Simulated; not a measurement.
# O7SrNb2Li2Fe, PBE: a self-consistent calculation at fixed positions

Program: an electronic-structure code (development build), plane waves with its own PAW datasets. The cell is a crystal's, with a point defect. It was generated, and needn't be a real material.

## Input

Lengths are in Å, energies in eV and positions fractional. Keys for the starting density, mixing and convergence are left out.

```yaml
crystal:
  lattice:
    - [-2.96765, 2.967611, -0.143009]
    - [3.236048, -0.191803, 9.631167]
    - [2.87447, 2.874554, 0.05265]
  atoms:
    - { symbol: O, position: [0.338097, 0.564272, 0.728008] }
    - { symbol: O, position: [0.73944, 0.417186, 0.238361] }
    - { symbol: Sr, position: [0.977027, 0.991377, 0.060005] }
    - { symbol: O, position: [0.499119, 0.99761, 0.557488] }
    - { symbol: Nb, position: [0.406362, 0.775896, 0.596097] }
    - { symbol: Nb, position: [0.615364, 0.221276, 0.357375] }
    - { symbol: Li, position: [0.226055, 0.491956, 0.280125] }
    - { symbol: Li, position: [0.738481, 0.496192, 0.690355] }
    - { symbol: O, position: [0.149491, 0.20141, 0.426819] }
    - { symbol: O, position: [0.468526, 0.793592, 0.129839] }
    - { symbol: O, position: [0.840788, 0.796041, 0.580363] }
    - { symbol: O, position: [0.58036, 0.245803, 0.893522] }
    - { symbol: Fe, position: [0.222296, 0.322813, 0.671142] }
kpoints:
  mp_grid: { grid: [5, 2, 5], shift: [0.5, 0.5, 0.5] }
magnetization:
  spin_polarized: true
scf:
  occupations: { method: gaussian, width: 0.2228 }
hamiltonian:
  pseudopotentials: { kind: paw }
  xc: pbe
total_charge: 1
basis:
  ecutwfc: 420
```

## Result

- Free energy: -21528.6086 eV per cell, -1656.0468 eV per atom (its zero depends on the PAW datasets)
- Energy extrapolated to zero smearing: -21528.5974 eV per cell
- Valence electrons: 99
- k-points at the start of the run: 25
- Spin: collinear
- Total spin moment of the cell: about 3.0 μB

Electrons near each atom are the smooth valence density's integral over a sphere (radii in Å: O 0.95, Sr 1.40, Nb 1.40, Li 1.40, Fe 1.40). The spheres may overlap, only waves up to 11 Å⁻¹ are summed, and the values aren't ionic charges. The spin moments are the program's own, from other spheres that don't overlap.

| Atom | Electrons | Spin moment, μB |
|---|---|---|
| O 1 | 5.62 | 0.01 |
| O 2 | 5.70 | 0.08 |
| Sr 3 | 8.00 | 0.00 |
| O 4 | 5.64 | 0.01 |
| Nb 5 | 11.96 | 0.00 |
| Nb 6 | 12.13 | -0.08 |
| Li 7 | 3.30 | 0.00 |
| Li 8 | 3.00 | 0.00 |
| O 9 | 5.85 | 0.07 |
| O 10 | 5.73 | 0.00 |
| O 11 | 5.77 | 0.00 |
| O 12 | 5.78 | 0.06 |
| Fe 13 | 16.15 | 2.33 |

Long-wave Fourier components of the smooth valence density, as its integral over the cell times exp(-iG·r), in electrons:

| h k l | d, Å | Re | Im |
|---|---|---|---|
| 0 1 0 | 9.514 | 1.28 | -14.1 |
| 0 2 0 | 4.757 | -21.7 | 15.0 |
| 1 -1 0 | 4.151 | 2.19 | 10.2 |
| 1 0 0 | 4.034 | -17.2 | -8.44 |
| 0 1 1 | 3.995 | -2.01 | -3.69 |
| 0 0 1 | 3.954 | -20.7 | 8.51 |
| 1 -2 0 | 3.611 | 11.4 | 3.93 |
| 0 2 1 | 3.462 | 8.95 | -6.82 |
| 1 1 0 | 3.391 | -2.14 | 1.87 |
| 0 1 -1 | 3.383 | 3.48 | 9.30 |
| 0 3 0 | 3.171 | -2.38 | 3.77 |
| 1 0 1 | 2.919 | 19.3 | 5.32 |
| 1 -3 0 | 2.918 | 2.11 | -7.65 |
| 1 -1 -1 | 2.915 | 9.73 | -14.8 |

This state isn't known to be the ground state.
